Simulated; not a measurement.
# Fe4O4Cl4, r2SCAN +U: a self-consistent calculation at fixed positions

Program: an electronic-structure code (development build), plane waves with its own PAW datasets. The cell matches entry 9009191 of the Crystallography Open Database, at 0.966 times its volume per atom.

## Input

Lengths are in Å, energies in eV and positions fractional. Keys for the starting density, mixing and convergence are left out.

```yaml
crystal:
  lattice:
    - [3.70644561, 0.0, 0.0]
    - [0.0, 3.26167213, 0.0]
    - [0.0, 0.0, 15.12229808]
  atoms:
    - { symbol: Fe, position: [0.0, 0.5, 0.0485] }
    - { symbol: Fe, position: [0.0, 0.5, 0.5485] }
    - { symbol: Fe, position: [0.5, 0.0, 0.4515] }
    - { symbol: Fe, position: [0.5, 0.0, 0.9515] }
    - { symbol: O, position: [0.0, 0.0, 0.4585] }
    - { symbol: O, position: [0.0, 0.0, 0.9585] }
    - { symbol: O, position: [0.5, 0.5, 0.0415] }
    - { symbol: O, position: [0.5, 0.5, 0.5415] }
    - { symbol: Cl, position: [0.0, 0.0, 0.1525] }
    - { symbol: Cl, position: [0.0, 0.0, 0.6525] }
    - { symbol: Cl, position: [0.5, 0.5, 0.3475] }
    - { symbol: Cl, position: [0.5, 0.5, 0.8475] }
kpoints:
  mp_grid: { grid: [5, 6, 2], shift: [0.5, 0.0, 0.0] }
magnetization:
  spin_polarized: true
scf:
  occupations: { method: fermi_dirac }
hamiltonian:
  pseudopotentials: { kind: paw }
  xc: r2scan
  hubbard:
    projectors: all-electron-ortho-atomic
    sites: [{ species: Fe, l: d, u_eff: 6.08 }]
basis:
  ecutwfc: 500
```

## Result

- Free energy: -24547.0769 eV per cell, -2045.5897 eV per atom (its zero depends on the PAW datasets)
- Energy extrapolated to zero smearing: -24547.0768 eV per cell
- Valence electrons: 116
- k-points at the start of the run: 24
- Spin: collinear
- Total spin moment of the cell: about 20.0 μB

Electrons near each atom are the smooth valence density's integral over a sphere (radii in Å: Fe 1.40, O 0.95, Cl 1.28). The spheres may overlap, only waves up to 11 Å⁻¹ are summed, and the values aren't ionic charges. The spin moments are the program's own, from other spheres that don't overlap.

| Atom | Electrons | Spin moment, μB |
|---|---|---|
| Fe 1 | 16.10 | 3.90 |
| Fe 2 | 16.10 | 3.90 |
| Fe 3 | 16.10 | 3.90 |
| Fe 4 | 16.10 | 3.90 |
| O 5 | 5.88 | 0.35 |
| O 6 | 5.88 | 0.35 |
| O 7 | 5.88 | 0.35 |
| O 8 | 5.88 | 0.35 |
| Cl 9 | 6.37 | 0.19 |
| Cl 10 | 6.37 | 0.19 |
| Cl 11 | 6.37 | 0.19 |
| Cl 12 | 6.37 | 0.19 |

Long-wave Fourier components of the smooth valence density, as its integral over the cell times exp(-iG·r), in electrons:

| h k l | d, Å | Re | Im |
|---|---|---|---|
| 0 0 2 | 7.561 | 59.9 | 0.00 |
| 0 0 4 | 3.781 | 13.0 | 0.00 |
| 1 0 2 | 3.328 | 0.00 | -32.2 |
| 1 0 -2 | 3.328 | 0.00 | 32.2 |
| 0 1 2 | 2.995 | 0.00 | 21.0 |
| 0 1 -2 | 2.995 | 0.00 | -21.0 |
| 1 0 4 | 2.647 | 0.00 | -17.5 |
| 1 0 -4 | 2.647 | 0.00 | 17.5 |
| 0 0 6 | 2.520 | -1.25 | 0.00 |
| 0 1 4 | 2.470 | 0.00 | 56.8 |
| 0 1 -4 | 2.470 | 0.00 | -56.8 |
| 1 1 0 | 2.449 | -13.7 | 0.00 |
| 1 -1 0 | 2.449 | -13.7 | 0.00 |
| 1 1 2 | 2.329 | -21.0 | 0.00 |

This state isn't known to be the ground state.
